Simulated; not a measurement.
# Cu4Sc4O8, PBE: a self-consistent calculation at fixed positions

Program: an electronic-structure code (development build), plane waves with its own PAW datasets. The cell matches entry 4000164 of the Crystallography Open Database, at 1.039 times its volume per atom.

## Input

Lengths are in Å, energies in eV and positions fractional. Keys for the starting density, mixing and convergence are left out.

```yaml
crystal:
  lattice:
    - [3.26867491, 0.0, 11.55860163]
    - [-1.63433746, 2.83075856, 0.0]
    - [3.26867491, 0.0, -11.55860163]
  atoms:
    - { symbol: Cu, position: [0.29165, 0.6667, 0.04165] }
    - { symbol: Cu, position: [0.79165, 0.6667, 0.54165] }
    - { symbol: Cu, position: [0.2083, 0.3333, 0.4583] }
    - { symbol: Cu, position: [0.7083, 0.3333, 0.9583] }
    - { symbol: Sc, position: [0.0, 0.0, 0.0] }
    - { symbol: Sc, position: [0.5, 0.0, 0.5] }
    - { symbol: Sc, position: [0.25, 0.0, 0.75] }
    - { symbol: Sc, position: [0.75, 0.0, 0.25] }
    - { symbol: O, position: [0.211495, 0.6667, 0.121805] }
    - { symbol: O, position: [0.711495, 0.6667, 0.621805] }
    - { symbol: O, position: [0.128145, 0.3333, 0.538455] }
    - { symbol: O, position: [0.628145, 0.3333, 0.038455] }
    - { symbol: O, position: [0.371805, 0.6667, 0.961495] }
    - { symbol: O, position: [0.871805, 0.6667, 0.461495] }
    - { symbol: O, position: [0.288505, 0.3334, 0.378195] }
    - { symbol: O, position: [0.788505, 0.3334, 0.878195] }
kpoints:
  mp_grid: { grid: [4, 6, 4], shift: [0.5, 0.0, 0.5] }
magnetization:
  spin_polarized: false
scf:
  occupations: { method: fermi_dirac }
hamiltonian:
  pseudopotentials: { kind: paw }
  xc: pbe
basis:
  ecutwfc: 420
```

## Result

- Free energy: -39601.4726 eV per cell, -2475.0920 eV per atom (its zero depends on the PAW datasets)
- Energy extrapolated to zero smearing: -39601.4726 eV per cell
- Valence electrons: 168
- k-points at the start of the run: 48
- Spin: not polarised

Electrons near each atom are the smooth valence density's integral over a sphere (radii in Å: Cu 1.40, Sc 1.40, O 0.95). The spheres may overlap, only waves up to 11 Å⁻¹ are summed, and the values aren't ionic charges.

| Atom | Electrons |
|---|---|
| Cu 1 | 18.88 |
| Cu 2 | 18.88 |
| Cu 3 | 18.88 |
| Cu 4 | 18.88 |
| Sc 5 | 9.84 |
| Sc 6 | 9.84 |
| Sc 7 | 9.84 |
| Sc 8 | 9.84 |
| O 9 | 5.74 |
| O 10 | 5.74 |
| O 11 | 5.74 |
| O 12 | 5.74 |
| O 13 | 5.74 |
| O 14 | 5.74 |
| O 15 | 5.74 |
| O 16 | 5.74 |

Long-wave Fourier components of the smooth valence density, as its integral over the cell times exp(-iG·r), in electrons:

| h k l | d, Å | Re | Im |
|---|---|---|---|
| 2 0 -2 | 5.779 | -14.3 | 0.00 |
| 4 0 -4 | 2.890 | 59.7 | 0.00 |
| 0 1 0 | 2.831 | -21.8 | 0.00 |
| 1 -1 1 | 2.831 | -21.8 | -0.01 |
| 1 0 1 | 2.831 | -21.8 | -0.01 |
| 1 1 -1 | 2.749 | 63.9 | 0.00 |
| 1 -1 -1 | 2.749 | -63.9 | 0.00 |
| 0 1 -2 | 2.749 | -63.9 | 0.02 |
| 2 -1 0 | 2.749 | 63.9 | 0.02 |
| 0 0 2 | 2.749 | 63.9 | 0.02 |
| 2 0 0 | 2.749 | -63.9 | -0.02 |
| 2 1 -2 | 2.542 | 41.5 | 0.00 |
| 2 -1 -2 | 2.542 | 41.5 | -0.01 |
| 1 1 -3 | 2.542 | 41.5 | -0.01 |

This state isn't known to be the ground state.
